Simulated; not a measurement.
# SeK2, a composed functional: a self-consistent calculation at fixed positions

Program: an electronic-structure code (development build), plane waves with its own PAW datasets. The cell is a known structure type with other elements put in, at an estimated volume. It was generated, and needn't be a real material.

## Input

Lengths are in Å, energies in eV and positions fractional. Keys for the starting density, mixing and convergence are left out.

```yaml
crystal:
  lattice:
    - [0.0, 3.879763, 3.879763]
    - [3.879763, 0.0, 3.879763]
    - [3.879763, 3.879763, 0.0]
  atoms:
    - { symbol: Se, position: [0.0, 0.0, 0.0] }
    - { symbol: K, position: [0.25, 0.25, 0.25] }
    - { symbol: K, position: [0.75, 0.75, 0.75] }
kpoints:
  mp_grid: { grid: [4, 4, 4], shift: [0.0, 0.0, 0.0] }
magnetization:
  spin_polarized: false
scf:
  occupations: { method: tetrahedron }
  lower_state_search: "off"
hamiltonian:
  pseudopotentials: { kind: paw }
  xc:
    exchange: { pbe: { weight: 1.0, kappa: 1.072, mu: 0.2595 } }
    correlation: pbesol
basis:
  ecutwfc: 420
```

## Result

- Free energy: -8610.0878 eV per cell, -2870.0293 eV per atom (its zero depends on the PAW datasets)
- Valence electrons: 34
- k-points at the start of the run: 8
- Spin: not polarised

Electrons near each atom are the smooth valence density's integral over a sphere (radii in Å: Se 1.40, K 1.40). The spheres may overlap, only waves up to 11 Å⁻¹ are summed, and the values aren't ionic charges.

| Atom | Electrons |
|---|---|
| Se 1 | 15.03 |
| K 2 | 7.84 |
| K 3 | 7.84 |

Long-wave Fourier components of the smooth valence density, as its integral over the cell times exp(-iG·r), in electrons:

| h k l | d, Å | Re | Im |
|---|---|---|---|
| 0 1 0 | 4.480 | 13.6 | 0.00 |
| 1 0 0 | 4.480 | 13.6 | 0.00 |
| 0 0 1 | 4.480 | 13.6 | 0.00 |
| 1 1 1 | 4.480 | 13.6 | 0.00 |
| 1 1 0 | 3.880 | 0.47 | 0.00 |
| 0 1 1 | 3.880 | 0.47 | 0.00 |
| 1 0 1 | 3.880 | 0.47 | 0.00 |
| 0 1 -1 | 2.743 | 19.5 | 0.00 |
| 1 0 -1 | 2.743 | 19.5 | 0.00 |
| 1 2 1 | 2.743 | 19.5 | 0.00 |
| 1 -1 0 | 2.743 | 19.5 | 0.00 |
| 2 1 1 | 2.743 | 19.5 | 0.00 |
| 1 1 2 | 2.743 | 19.5 | 0.00 |
| 0 2 1 | 2.340 | 8.89 | 0.00 |

This state isn't known to be the ground state.
